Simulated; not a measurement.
# K2ZnSe2O6, revPBE with spin-orbit coupling: a self-consistent calculation at fixed positions

Program: an electronic-structure code (development build), plane waves with its own PAW datasets. The cell is a known structure type with other elements put in, at an estimated volume. It was generated, and needn't be a real material.

## Input

Lengths are in Å, energies in eV and positions fractional. Keys for the starting density, mixing and convergence are left out.

```yaml
crystal:
  lattice:
    - [5.578304, 0.0, 0.0]
    - [-2.789152, 4.830954, 0.0]
    - [0.0, -3.220632, 6.184061]
  atoms:
    - { symbol: K, position: [0.80396, 0.60782, 0.41178] }
    - { symbol: K, position: [0.19604, 0.39218, 0.58822] }
    - { symbol: Zn, position: [0.0, 0.0, 0.0] }
    - { symbol: Se, position: [0.624, 0.2479, 0.8719] }
    - { symbol: Se, position: [0.376, 0.7521, 0.1281] }
    - { symbol: O, position: [0.74196, 0.01822, 0.76018] }
    - { symbol: O, position: [0.74196, 0.48392, 0.76018] }
    - { symbol: O, position: [0.27626, 0.01822, 0.76018] }
    - { symbol: O, position: [0.25804, 0.98178, 0.23982] }
    - { symbol: O, position: [0.72374, 0.98178, 0.23982] }
    - { symbol: O, position: [0.25804, 0.51608, 0.23982] }
kpoints:
  mp_grid: { grid: [4, 4, 3], shift: [0.0, 0.5, 0.5] }
magnetization:
  noncollinear: true
  spin_orbit: true
scf:
  occupations: { method: fermi_dirac }
hamiltonian:
  pseudopotentials: { kind: paw_fr }
  xc: revpbe
basis:
  ecutwfc: 420
```

## Result

- Free energy: -20762.6466 eV per cell, -1887.5133 eV per atom (its zero depends on the PAW datasets)
- Energy extrapolated to zero smearing: -20762.6466 eV per cell
- Valence electrons: 98
- k-points at the start of the run: 24
- Spin: spinor wavefunctions, with every site's spin moment under 0.01 μB

Electrons near each atom are the smooth valence density's integral over a sphere (radii in Å: K 1.40, Zn 1.40, Se 1.40, O 0.95). The spheres may overlap, only waves up to 11 Å⁻¹ are summed, and the values aren't ionic charges.

| Atom | Electrons |
|---|---|
| K 1 | 7.86 |
| K 2 | 7.86 |
| Zn 3 | 10.94 |
| Se 4 | 17.45 |
| Se 5 | 17.45 |
| O 6 | 5.81 |
| O 7 | 5.81 |
| O 8 | 5.81 |
| O 9 | 5.81 |
| O 10 | 5.81 |
| O 11 | 5.81 |

Long-wave Fourier components of the smooth valence density, as its integral over the cell times exp(-iG·r), in electrons:

| h k l | d, Å | Re | Im |
|---|---|---|---|
| 0 0 1 | 6.184 | 19.7 | 0.00 |
| 1 -1 0 | 4.675 | -7.00 | 0.00 |
| 1 0 0 | 4.675 | -6.98 | 0.00 |
| 0 1 -1 | 4.675 | -6.98 | 0.00 |
| 1 0 -1 | 4.285 | 10.3 | 0.00 |
| 0 1 0 | 4.285 | 10.3 | 0.00 |
| 1 -1 1 | 4.285 | 10.3 | 0.00 |
| 1 -1 -1 | 3.346 | -21.2 | 0.00 |
| 1 0 1 | 3.346 | -21.2 | 0.00 |
| 0 1 -2 | 3.346 | -21.2 | 0.00 |
| 0 0 2 | 3.092 | -14.7 | 0.00 |
| 1 0 -2 | 2.943 | 36.7 | 0.00 |
| 0 1 1 | 2.943 | 36.7 | 0.00 |
| 1 -1 2 | 2.943 | 36.7 | 0.00 |

This state isn't known to be the ground state.
